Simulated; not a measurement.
# CdVO3, ωPBEh: a self-consistent calculation at fixed positions

Program: an electronic-structure code (development build), plane waves with its own PAW datasets. The cell is a known structure type with other elements put in, at an estimated volume. It was generated, and needn't be a real material.

## Input

Lengths are in Å, energies in eV and positions fractional. Keys for the starting density, mixing and convergence are left out.

```yaml
crystal:
  lattice:
    - [3.702799, 0.0, 0.0]
    - [0.0, 3.702799, 0.0]
    - [0.0, 0.0, 3.702799]
  atoms:
    - { symbol: Cd, position: [0.0, 0.0, 0.0], spin: 0.0 }
    - { symbol: V, position: [0.5, 0.5, 0.5], spin: 2.0 }
    - { symbol: O, position: [0.0, 0.0, 0.5], spin: 0.0 }
    - { symbol: O, position: [0.5, 0.0, 0.0], spin: 0.0 }
    - { symbol: O, position: [0.0, 0.5, 0.0], spin: 0.0 }
kpoints:
  mp_grid: { grid: [3, 3, 3], shift: [0, 0, 0] }
magnetization:
  spin_polarized: true
scf:
  occupations: { method: cold, width: 0.114 }
hamiltonian:
  pseudopotentials: { kind: paw }
  xc: wpbeh
basis:
  ecutwfc: 420
```

## Result

The hybrid ran on the mesh above. Its free energy and density were then corrected to a 5×5×5 mesh, by adding the change that a PBE run showed between the two meshes.

- Free energy: -12860.4513 eV per cell, -2572.0903 eV per atom (its zero depends on the PAW datasets)
- Valence electrons: 51
- Spin: collinear
- Total spin moment of the cell: about 2.7 μB

Electrons near each atom are the smooth valence density's integral over a sphere (radii in Å: Cd 1.40, V 1.40, O 0.95). The spheres may overlap, only waves up to 11 Å⁻¹ are summed, and the values aren't ionic charges. The spin moments are the program's own, from other spheres that don't overlap.

| Atom | Electrons | Spin moment, μB |
|---|---|---|
| Cd 1 | 21.07 | 0.02 |
| V 2 | 11.43 | 2.65 |
| O 3 | 5.86 | 0.04 |
| O 4 | 5.86 | 0.04 |
| O 5 | 5.86 | 0.04 |

Long-wave Fourier components of the smooth valence density, as the integral over the cell of the density times exp(-iG·r), in electrons:

| h k l | d, Å | Re | Im |
|---|---|---|---|
| 0 0 1 | 3.703 | 10.6 | 0.00 |
| 0 1 0 | 3.703 | 10.6 | 0.00 |
| 1 0 0 | 3.703 | 10.6 | 0.00 |
| 0 1 1 | 2.618 | 15.5 | 0.00 |
| 0 1 -1 | 2.618 | 15.4 | 0.00 |
| 1 0 1 | 2.618 | 15.5 | 0.00 |
| 1 0 -1 | 2.618 | 15.4 | 0.00 |
| 1 1 0 | 2.618 | 15.4 | 0.00 |
| 1 -1 0 | 2.618 | 15.5 | 0.00 |
| 1 1 1 | 2.138 | -6.24 | 0.00 |
| 1 1 -1 | 2.138 | -6.29 | 0.00 |
| 1 -1 1 | 2.138 | -6.24 | 0.00 |
| 1 -1 -1 | 2.138 | -6.24 | 0.00 |
| 0 0 2 | 1.851 | 21.9 | 0.00 |

This state isn't known to be the ground state. The atoms' spin moments are those before the correction to the finer mesh. A hybrid can settle in a wrong state on a partly filled d or f shell, so these values are doubtful.
